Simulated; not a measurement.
# CH3, r2SCAN: a self-consistent calculation at fixed positions

Program: an electronic-structure code (development build), plane waves with its own PAW datasets. The system is an isolated atom, molecule or cluster in a periodic box.

## Input

Lengths are in Å, energies in eV and positions fractional. Keys for the starting density, mixing and convergence are left out.

```yaml
crystal:
  lattice:
    - [8.907297, 0.0, 0.0]
    - [0.0, 9.504346, 0.0]
    - [0.0, 0.0, 9.264299]
  atoms:
    - { symbol: C, position: [0.529948821, 0.527231084, 0.530859857], spin: 1.0 }
    - { symbol: H, position: [0.541645157, 0.512818813, 0.415289299] }
    - { symbol: H, position: [0.458354843, 0.589656367, 0.584710701] }
    - { symbol: H, position: [0.503716962, 0.410343633, 0.576344736] }
kpoints:
  mp_grid: { grid: [1, 1, 1], shift: [0.0, 0.0, 0.0] }
magnetization:
  spin_polarized: true
scf:
  occupations: { method: fermi_dirac }
hamiltonian:
  pseudopotentials: { kind: paw }
  xc: r2scan
basis:
  ecutwfc: 500
```

## Result

- Free energy: -297.7370 eV per cell, -74.4343 eV per atom (its zero depends on the PAW datasets)
- Energy extrapolated to zero smearing: -297.7370 eV per cell
- Valence electrons: 7
- k-points at the start of the run: 1
- Spin: collinear
- Total spin moment of the cell: about 1.0 μB

Electrons near each atom are the smooth valence density's integral over a sphere (radii in Å: C 1.06, H 0.66). The spheres may overlap, only waves up to 11 Å⁻¹ are summed, and the values aren't ionic charges. The spin moments are the program's own, from other spheres that don't overlap.

| Atom | Electrons | Spin moment, μB |
|---|---|---|
| C 1 | 4.17 | 0.15 |
| H 2 | 0.87 | 0.00 |
| H 3 | 0.98 | 0.00 |
| H 4 | 0.75 | -0.01 |

Long-wave Fourier components of the smooth valence density, as its integral over the cell times exp(-iG·r), in electrons:

| h k l | d, Å | Re | Im |
|---|---|---|---|
| 0 1 0 | 9.504 | -6.30 | 0.73 |
| 0 0 1 | 9.264 | -6.21 | 1.18 |
| 1 0 0 | 8.907 | -6.45 | 0.78 |
| 0 1 1 | 6.634 | 5.52 | -1.66 |
| 0 1 -1 | 6.634 | 5.70 | 0.33 |
| 1 1 0 | 6.499 | 5.79 | -1.40 |
| 1 -1 0 | 6.499 | 5.83 | -0.09 |
| 1 0 1 | 6.421 | 5.78 | -1.81 |
| 1 0 -1 | 6.421 | 5.68 | 0.39 |
| 1 1 1 | 5.321 | -5.12 | 2.24 |
| 1 1 -1 | 5.321 | -5.19 | 0.31 |
| 1 -1 1 | 5.321 | -5.32 | 0.96 |
| 1 -1 -1 | 5.321 | -5.08 | -0.80 |
| 0 2 0 | 4.752 | 4.59 | -1.21 |

This state isn't known to be the ground state.
